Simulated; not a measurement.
# SmH2, a composed functional: a self-consistent calculation at fixed positions

Program: an electronic-structure code (development build), plane waves with its own PAW datasets. The cell is a known structure type with other elements put in, at an estimated volume. It was generated, and needn't be a real material.

## Input

Lengths are in Å, energies in eV and positions fractional. Keys for the starting density, mixing and convergence are left out.

```yaml
crystal:
  lattice:
    - [0.0, 2.745949, 2.745949]
    - [2.745949, 0.0, 2.745949]
    - [2.745949, 2.745949, 0.0]
  atoms:
    - { symbol: Sm, position: [0.0, 0.0, 0.0] }
    - { symbol: H, position: [0.25, 0.25, 0.25] }
    - { symbol: H, position: [0.75, 0.75, 0.75] }
kpoints:
  mp_grid: { grid: [6, 6, 6], shift: [0.0, 0.0, 0.0] }
magnetization:
  spin_polarized: false
scf:
  occupations: { method: tetrahedron }
  lower_state_search: "off"
hamiltonian:
  pseudopotentials: { kind: paw }
  xc: { exchange: slater, correlation: pbe }
basis:
  ecutwfc: 420
```

## Result

- Free energy: -8004.4215 eV per cell, -2668.1405 eV per atom (its zero depends on the PAW datasets)
- Valence electrons: 18
- k-points at the start of the run: 16
- Spin: not polarised

Electrons near each atom are the smooth valence density's integral over a sphere (radii in Å: Sm 1.40, H 0.66). The spheres may overlap, only waves up to 11 Å⁻¹ are summed, and the values aren't ionic charges.

| Atom | Electrons |
|---|---|
| Sm 1 | 13.62 |
| H 2 | 0.60 |
| H 3 | 0.60 |

Long-wave Fourier components of the smooth valence density, as its integral over the cell times exp(-iG·r), in electrons:

| h k l | d, Å | Re | Im |
|---|---|---|---|
| 0 0 1 | 3.171 | 9.04 | 0.00 |
| 0 1 0 | 3.171 | 9.04 | 0.00 |
| 1 0 0 | 3.171 | 9.04 | 0.00 |
| 1 1 1 | 3.171 | 9.04 | 0.00 |
| 0 1 1 | 2.746 | 6.60 | 0.00 |
| 1 0 1 | 2.746 | 6.60 | 0.00 |
| 1 1 0 | 2.746 | 6.60 | 0.00 |
| 0 1 -1 | 1.942 | 5.64 | 0.00 |
| 1 0 -1 | 1.942 | 5.64 | 0.00 |
| 1 1 2 | 1.942 | 5.64 | 0.00 |
| 1 2 1 | 1.942 | 5.64 | 0.00 |
| 1 -1 0 | 1.942 | 5.64 | 0.00 |
| 2 1 1 | 1.942 | 5.64 | 0.00 |
| 0 1 2 | 1.656 | 3.42 | 0.00 |

This state isn't known to be the ground state.
